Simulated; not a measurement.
# Cs2TiKS6, PBE +U: a self-consistent calculation at fixed positions

Program: an electronic-structure code (development build), plane waves with its own PAW datasets. The cell is a known structure type with other elements put in, then strained and with its atoms displaced. It was generated, and needn't be a real material.

## Input

Lengths are in Å, energies in eV and positions fractional. Keys for the starting density, mixing and convergence are left out.

```yaml
crystal:
  lattice:
    - [-0.025712, 4.799224, 4.808471]
    - [4.802301, -0.028405, 4.811164]
    - [4.79998, 4.799595, -0.026084]
  atoms:
    - { symbol: Cs, position: [0.253256, 0.251826, 0.246675], spin: 0.0 }
    - { symbol: Cs, position: [0.754644, 0.752903, 0.746861], spin: 0.0 }
    - { symbol: Ti, position: [0.998976, 0.997905, 0.999069], spin: 1.0 }
    - { symbol: K, position: [0.499688, 0.5013, 0.497491], spin: 0.0 }
    - { symbol: S, position: [0.779815, 0.209192, 0.216705], spin: 0.0 }
    - { symbol: S, position: [0.218031, 0.783871, 0.217494], spin: 0.0 }
    - { symbol: S, position: [0.217386, 0.777876, 0.790064], spin: 0.0 }
    - { symbol: S, position: [0.785927, 0.212258, 0.78088], spin: 0.0 }
    - { symbol: S, position: [0.215634, 0.217219, 0.78412], spin: 0.0 }
    - { symbol: S, position: [0.780294, 0.786478, 0.218421], spin: 0.0 }
kpoints:
  mp_grid: { grid: [3, 3, 3], shift: [0.0, 0.5, 0.5] }
magnetization:
  spin_polarized: true
scf:
  occupations: { method: fermi_dirac, width: 0.0588 }
hamiltonian:
  pseudopotentials: { kind: paw }
  xc: pbe
  hubbard:
    projectors: all-electron-ortho-atomic
    sites: [{ species: Ti, l: d, u_eff: 1.37 }]
    double_counting: amf
basis:
  ecutwfc: 420
```

## Result

- Free energy: -20791.6405 eV per cell, -2079.1640 eV per atom (its zero depends on the PAW datasets)
- Energy extrapolated to zero smearing: -20791.5879 eV per cell
- Valence electrons: 75
- k-points at the start of the run: 14
- Spin: collinear
- Total spin moment of the cell: about -4.0 μB

Electrons near each atom are the smooth valence density's integral over a sphere (radii in Å: Cs 1.40, Ti 1.40, K 1.40, S 1.32). The spheres may overlap, only waves up to 11 Å⁻¹ are summed, and the values aren't ionic charges. The spin moments are the program's own, from other spheres that don't overlap.

| Atom | Electrons | Spin moment, μB |
|---|---|---|
| Cs 1 | 6.73 | -0.04 |
| Cs 2 | 6.73 | -0.04 |
| Ti 3 | 13.09 | 0.04 |
| K 4 | 8.11 | -0.03 |
| S 5 | 5.42 | -0.37 |
| S 6 | 5.39 | -0.35 |
| S 7 | 5.42 | -0.36 |
| S 8 | 5.41 | -0.33 |
| S 9 | 5.38 | -0.35 |
| S 10 | 5.42 | -0.33 |

Eigenvalues of the Hubbard occupation matrices (spin up; spin down):

- Ti 3 3d: 0.25 0.26 0.26 0.45 0.46; 0.23 0.23 0.23 0.43 0.44

Long-wave Fourier components of the smooth valence density, as its integral over the cell times exp(-iG·r), in electrons:

| h k l | d, Å | Re | Im |
|---|---|---|---|
| 0 1 0 | 5.575 | 9.05 | 0.28 |
| 0 0 1 | 5.571 | 8.80 | -0.10 |
| 1 0 0 | 5.571 | 8.63 | 0.05 |
| 1 1 1 | 5.531 | 8.81 | 0.25 |
| 1 1 0 | 4.823 | 14.8 | 1.02 |
| 0 1 1 | 4.814 | 14.9 | 0.00 |
| 1 0 1 | 4.814 | 14.7 | 0.29 |
| 0 1 -1 | 3.417 | 16.0 | 0.04 |
| 1 0 -1 | 3.415 | 16.0 | -0.82 |
| 1 -1 0 | 3.414 | 16.0 | 0.41 |
| 1 2 1 | 3.399 | 16.1 | -0.11 |
| 2 1 1 | 3.397 | 15.8 | 0.24 |
| 1 1 2 | 3.394 | 16.0 | 0.21 |
| 1 1 -1 | 2.914 | 1.46 | 0.25 |

This state isn't known to be the ground state.
